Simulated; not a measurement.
# PPtGe3, PBE: a self-consistent calculation at fixed positions

Program: an electronic-structure code (development build), plane waves with its own PAW datasets. The cell is a known structure type with other elements put in, then strained and with its atoms displaced. It was generated, and needn't be a real material.

## Input

Lengths are in Å, energies in eV and positions fractional. Keys for the starting density, mixing and convergence are left out.

```yaml
crystal:
  lattice:
    - [0.015583, 4.357502, 0.002541]
    - [4.364436, 0.015583, -0.002536]
    - [2.192853, 2.183693, -4.844117]
  atoms:
    - { symbol: P, position: [0.001197, 0.00319, 0.004905] }
    - { symbol: Pt, position: [0.645746, 0.650289, 0.700933] }
    - { symbol: Ge, position: [0.408829, 0.397535, 0.203338] }
    - { symbol: Ge, position: [0.745094, 0.25729, 0.486299] }
    - { symbol: Ge, position: [0.254843, 0.757555, 0.486414] }
kpoints:
  mp_grid: { grid: [5, 5, 4], shift: [0.5, 0.0, 0.5] }
magnetization:
  spin_polarized: false
scf:
  occupations: { method: fermi_dirac }
  lower_state_search: "off"
hamiltonian:
  pseudopotentials: { kind: paw }
  xc: pbe
basis:
  ecutwfc: 420
```

## Result

- Free energy: -26161.5131 eV per cell, -5232.3026 eV per atom (its zero depends on the PAW datasets)
- Energy extrapolated to zero smearing: -26161.4565 eV per cell
- Valence electrons: 65
- k-points at the start of the run: 50
- Spin: not polarised

Electrons near each atom are the smooth valence density's integral over a sphere (radii in Å: P 1.39, Pt 1.40, Ge 1.40). The spheres may overlap, only waves up to 11 Å⁻¹ are summed, and the values aren't ionic charges.

| Atom | Electrons |
|---|---|
| P 1 | 3.98 |
| Pt 2 | 17.31 |
| Ge 3 | 13.05 |
| Ge 4 | 13.13 |
| Ge 5 | 13.13 |

Long-wave Fourier components of the smooth valence density, as its integral over the cell times exp(-iG·r), in electrons:

| h k l | d, Å | Re | Im |
|---|---|---|---|
| 0 0 1 | 4.844 | -21.2 | 0.50 |
| 0 1 1 | 3.981 | -14.1 | -4.33 |
| 0 1 0 | 3.978 | -13.9 | 4.12 |
| 1 0 0 | 3.976 | -15.3 | 4.58 |
| 1 0 1 | 3.972 | -12.6 | -3.85 |
| 1 1 1 | 3.095 | 3.17 | -1.27 |
| 1 -1 0 | 3.073 | 3.11 | -1.27 |
| 1 1 0 | 2.608 | 19.1 | -1.54 |
| 1 1 2 | 2.608 | 17.6 | 2.38 |
| 0 1 2 | 2.598 | 13.0 | 5.25 |
| 1 -1 -1 | 2.597 | 19.2 | -1.36 |
| 1 0 -1 | 2.596 | 12.9 | -5.36 |
| 0 1 -1 | 2.595 | 13.0 | -5.37 |
| 1 0 2 | 2.593 | 13.0 | 5.17 |

This state isn't known to be the ground state.
